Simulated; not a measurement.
# N2Ti2I2, r2SCAN0: a self-consistent calculation at fixed positions

Program: an electronic-structure code (development build), plane waves with its own PAW datasets. The cell is strained, with displaced atoms. It was generated, and needn't be a real material.

## Input

Lengths are in Å, energies in eV and positions fractional. Keys for the starting density, mixing and convergence are left out.

```yaml
crystal:
  lattice:
    - [4.060448, -0.069189, -0.01996]
    - [-0.06171, 3.489816, 0.020898]
    - [-0.045355, 0.05324, 9.316092]
  atoms:
    - { symbol: "N", position: [0.974872, 0.936978, 0.976926] }
    - { symbol: "N", position: [0.529064, 0.438222, 0.019643] }
    - { symbol: Ti, position: [0.032693, 0.488154, 0.082368], spin: 1.0 }
    - { symbol: Ti, position: [0.522684, 0.965508, 0.919768], spin: 1.0 }
    - { symbol: I, position: [0.05009, 0.067896, 0.351835] }
    - { symbol: I, position: [0.535021, 0.519913, 0.690216] }
kpoints:
  mp_grid: { grid: [3, 3, 1], shift: [0, 0, 0] }
magnetization:
  spin_polarized: true
scf:
  occupations: { method: fermi_dirac, width: 0.0626 }
hamiltonian:
  pseudopotentials: { kind: paw }
  xc: r2scan0
basis:
  ecutwfc: 500
```

## Result

The hybrid ran on the mesh above. Its free energy and density were then corrected to a 5×5×2 mesh, by adding the change that an r2SCAN run showed between the two meshes.

- Free energy: -20838.3457 eV per cell, -3473.0576 eV per atom (its zero depends on the PAW datasets)
- Valence electrons: 68
- k-points at the start of the run: 5
- Spin: collinear, with every site's spin moment under 0.01 μB

Electrons near each atom are the smooth valence density's integral over a sphere (radii in Å: N 1.02, Ti 1.40, I 1.40). The spheres may overlap, only waves up to 11 Å⁻¹ are summed, and the values aren't ionic charges.

| Atom | Electrons |
|---|---|
| N 1 | 5.06 |
| N 2 | 5.03 |
| Ti 3 | 11.16 |
| Ti 4 | 11.48 |
| I 5 | 15.11 |
| I 6 | 15.19 |

Long-wave Fourier components of the smooth valence density, as its integral over the cell times exp(-iG·r), in electrons:

| h k l | d, Å | Re | Im |
|---|---|---|---|
| 0 0 1 | 9.315 | 13.6 | 2.00 |
| 0 0 2 | 4.658 | 4.34 | 3.87 |
| 1 0 0 | 4.059 | -0.45 | -0.22 |
| 1 0 -1 | 3.734 | 4.11 | 28.9 |
| 1 0 1 | 3.708 | -9.40 | -24.5 |
| 0 1 0 | 3.488 | -1.08 | -2.17 |
| 0 1 1 | 3.279 | -8.44 | -6.71 |
| 0 1 -1 | 3.254 | 4.34 | 12.9 |
| 0 0 3 | 3.105 | 26.5 | -7.85 |
| 1 0 -2 | 3.074 | 1.90 | -5.63 |
| 1 0 2 | 3.046 | 6.65 | 6.05 |
| 0 1 2 | 2.807 | 6.62 | 28.5 |
| 0 1 -2 | 2.777 | 2.22 | -26.5 |
| 1 -1 0 | 2.692 | 11.7 | 1.78 |

This state isn't known to be the ground state. A hybrid can settle in a wrong state on a partly filled d or f shell, so these values are doubtful.
